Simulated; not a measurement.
# Ce2Se2P, PBE: a self-consistent calculation at fixed positions

Program: an electronic-structure code (development build), plane waves with its own PAW datasets. The cell is a crystal's, with a point defect. It was generated, and needn't be a real material.

## Input

Lengths are in Å, energies in eV and positions fractional. Keys for the starting density, mixing and convergence are left out.

```yaml
crystal:
  lattice:
    - [-3.114494, 0.077134, 2.976659]
    - [3.237671, -0.038285, 3.099836]
    - [-0.115419, 6.138734, 0.038849]
  atoms:
    - { symbol: Ce, position: [0.973803, 0.013774, 0.994868] }
    - { symbol: Ce, position: [0.491825, 0.51246, 0.514475] }
    - { symbol: Se, position: [0.988024, 0.015142, 0.504321] }
    - { symbol: Se, position: [0.491771, 0.507824, 0.025745] }
    - { symbol: P, position: [0.486801, 0.009292, 0.782638] }
kpoints:
  mp_grid: { grid: [4, 4, 3], shift: [0.0, 0.5, 0.0] }
magnetization:
  spin_polarized: false
scf:
  occupations: { method: fermi_dirac }
  lower_state_search: "off"
hamiltonian:
  pseudopotentials: { kind: paw }
  xc: pbe
basis:
  ecutwfc: 420
```

## Result

- Free energy: -24850.4020 eV per cell, -4970.0804 eV per atom (its zero depends on the PAW datasets)
- Energy extrapolated to zero smearing: -24850.2861 eV per cell
- Valence electrons: 61
- k-points at the start of the run: 24
- Spin: not polarised

Electrons near each atom are the smooth valence density's integral over a sphere (radii in Å: Ce 1.40, Se 1.40, P 1.39). The spheres may overlap, only waves up to 11 Å⁻¹ are summed, and the values aren't ionic charges.

| Atom | Electrons |
|---|---|
| Ce 1 | 9.57 |
| Ce 2 | 9.40 |
| Se 3 | 15.12 |
| Se 4 | 15.13 |
| P 5 | 5.05 |

Long-wave Fourier components of the smooth valence density, as its integral over the cell times exp(-iG·r), in electrons:

| h k l | d, Å | Re | Im |
|---|---|---|---|
| 0 0 1 | 6.135 | 0.70 | 3.16 |
| 0 1 0 | 4.478 | 3.38 | -0.87 |
| 1 0 0 | 4.302 | -3.35 | 0.85 |
| 0 1 -1 | 3.645 | -11.7 | -3.80 |
| 0 1 1 | 3.589 | -11.3 | 5.18 |
| 1 0 1 | 3.582 | -12.6 | -0.83 |
| 1 0 -1 | 3.466 | -12.8 | 0.16 |
| 1 -1 0 | 3.172 | 30.2 | 4.66 |
| 0 0 2 | 3.068 | 29.1 | -3.85 |
| 1 1 0 | 3.036 | 29.4 | -0.02 |
| 1 -1 1 | 2.862 | -0.21 | -2.76 |
| 1 -1 -1 | 2.776 | -0.69 | 2.08 |
| 1 1 1 | 2.736 | -0.39 | -1.68 |
| 1 1 -1 | 2.706 | -0.48 | 2.88 |

This state isn't known to be the ground state.
